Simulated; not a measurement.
# Pb2Ti2O6, r2SCAN +U: a self-consistent calculation at fixed positions

Program: an electronic-structure code (development build), plane waves with its own PAW datasets. The cell matches entry 2107526 of the Crystallography Open Database, at 1.033 times its volume per atom.

## Input

Lengths are in Å, energies in eV and positions fractional. Keys for the starting density, mixing and convergence are left out.

```yaml
crystal:
  lattice:
    - [3.98692542, 3.98692542, 0.0]
    - [3.98692542, -3.98692542, 0.0]
    - [0.0, 0.0, 4.08458917]
  atoms:
    - { symbol: Pb, position: [0.0, 0.0, 0.0] }
    - { symbol: Pb, position: [0.5, 0.5, 0.0] }
    - { symbol: Ti, position: [0.0, 0.5, 0.525] }
    - { symbol: Ti, position: [0.5, 0.0, 0.525] }
    - { symbol: O, position: [0.0, 0.5, 0.072] }
    - { symbol: O, position: [0.5, 0.0, 0.072] }
    - { symbol: O, position: [0.25, 0.25, 0.572] }
    - { symbol: O, position: [0.75, 0.75, 0.572] }
    - { symbol: O, position: [0.25, 0.75, 0.572] }
    - { symbol: O, position: [0.75, 0.25, 0.572] }
kpoints:
  mp_grid: { grid: [3, 3, 5], shift: [0.0, 0.0, 0.0] }
magnetization:
  spin_polarized: true
scf:
  occupations: { method: tetrahedron }
hamiltonian:
  pseudopotentials: { kind: paw }
  xc: r2scan
  hubbard:
    projectors: all-electron-ortho-atomic
    sites: [{ species: Ti, l: d, u: 3.66, j: 0.45 }]
basis:
  ecutwfc: 500
```

## Result

- Free energy: -32266.1813 eV per cell, -3226.6181 eV per atom (its zero depends on the PAW datasets)
- Valence electrons: 88
- k-points at the start of the run: 9
- Spin: collinear, with every site's spin moment under 0.01 μB

Electrons near each atom are the smooth valence density's integral over a sphere (radii in Å: Pb 1.40, Ti 1.40, O 0.95). The spheres may overlap, only waves up to 11 Å⁻¹ are summed, and the values aren't ionic charges.

| Atom | Electrons |
|---|---|
| Pb 1 | 11.76 |
| Pb 2 | 11.76 |
| Ti 3 | 11.58 |
| Ti 4 | 11.58 |
| O 5 | 5.72 |
| O 6 | 5.72 |
| O 7 | 5.72 |
| O 8 | 5.72 |
| O 9 | 5.72 |
| O 10 | 5.72 |

Long-wave Fourier components of the smooth valence density, as its integral over the cell times exp(-iG·r), in electrons:

| h k l | d, Å | Re | Im |
|---|---|---|---|
| 0 0 1 | 4.085 | -7.36 | 7.16 |
| 1 1 0 | 3.987 | -8.57 | 0.00 |
| 1 -1 0 | 3.987 | -8.57 | 0.00 |
| 1 1 1 | 2.853 | 19.7 | 1.72 |
| 1 1 -1 | 2.853 | 19.7 | -1.72 |
| 1 -1 1 | 2.853 | 19.7 | 1.72 |
| 1 -1 -1 | 2.853 | 19.7 | -1.72 |
| 0 2 0 | 2.819 | 18.6 | 0.00 |
| 2 0 0 | 2.819 | 18.6 | 0.00 |
| 0 2 1 | 2.320 | 19.6 | -7.95 |
| 0 2 -1 | 2.320 | 19.6 | 7.95 |
| 2 0 1 | 2.320 | 19.6 | -7.95 |
| 2 0 -1 | 2.320 | 19.6 | 7.95 |
| 0 0 2 | 2.042 | 29.8 | -17.9 |

This state isn't known to be the ground state.
